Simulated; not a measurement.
# Rh2La4, HSE06: a self-consistent calculation at fixed positions

Program: an electronic-structure code (development build), plane waves with its own PAW datasets. The cell is a known structure type with other elements put in, at an estimated volume. It was generated, and needn't be a real material.

## Input

Lengths are in Å, energies in eV and positions fractional. Keys for the starting density, mixing and convergence are left out.

```yaml
crystal:
  lattice:
    - [0.0, 4.400959, 0.0]
    - [4.400959, 0.0, 0.0]
    - [2.20048, 2.20048, -8.603215]
  atoms:
    - { symbol: Rh, position: [0.1377, 0.1377, 0.7246], spin: 1.0 }
    - { symbol: Rh, position: [0.8623, 0.8623, 0.2754], spin: 1.0 }
    - { symbol: La, position: [0.5, 0.0, 0.0] }
    - { symbol: La, position: [0.0, 0.5, 0.0] }
    - { symbol: La, position: [0.3203, 0.3203, 0.3594] }
    - { symbol: La, position: [0.6797, 0.6797, 0.6406] }
kpoints:
  mp_grid: { grid: [3, 3, 1], shift: [0, 0, 0] }
magnetization:
  spin_polarized: true
scf:
  occupations: { method: fermi_dirac }
hamiltonian:
  pseudopotentials: { kind: paw }
  xc: hse06
basis:
  ecutwfc: 420
```

## Result

The hybrid ran on the mesh above. Its free energy and density were then corrected to a 4×4×2 mesh, by adding the change that a PBE run showed between the two meshes.

- Free energy: -37830.0337 eV per cell, -6305.0056 eV per atom (its zero depends on the PAW datasets)
- Valence electrons: 78
- k-points at the start of the run: 4
- Spin: collinear
- Total spin moment of the cell: about -1.0 μB

Electrons near each atom are the smooth valence density's integral over a sphere (radii in Å: Rh 1.40, La 1.40). The spheres may overlap, only waves up to 11 Å⁻¹ are summed, and the values aren't ionic charges. The spin moments are the program's own, from other spheres that don't overlap.

| Atom | Electrons | Spin moment, μB |
|---|---|---|
| Rh 1 | 16.23 | 0.00 |
| Rh 2 | 16.23 | 0.00 |
| La 3 | 8.40 | -0.10 |
| La 4 | 8.40 | -0.10 |
| La 5 | 8.14 | -0.09 |
| La 6 | 8.14 | -0.09 |

Long-wave Fourier components of the smooth valence density, as its integral over the cell times exp(-iG·r), in electrons:

| h k l | d, Å | Re | Im |
|---|---|---|---|
| 0 0 1 | 8.603 | 1.96 | 0.00 |
| 0 0 2 | 4.302 | -15.4 | 0.00 |
| 0 1 0 | 4.264 | 12.1 | 0.00 |
| 0 1 1 | 4.264 | 12.1 | 0.00 |
| 1 0 0 | 4.264 | 12.1 | 0.00 |
| 1 0 1 | 4.264 | 12.1 | 0.00 |
| 0 1 2 | 3.491 | -11.1 | 0.00 |
| 1 0 2 | 3.491 | -11.1 | 0.00 |
| 0 1 -1 | 3.491 | -11.0 | 0.00 |
| 1 0 -1 | 3.491 | -11.0 | 0.00 |
| 1 1 1 | 3.112 | 22.3 | 0.00 |
| 1 -1 0 | 3.112 | 22.4 | 0.00 |
| 1 -1 1 | 2.926 | -15.6 | 0.00 |
| 1 -1 -1 | 2.926 | -15.6 | 0.00 |

This state isn't known to be the ground state.
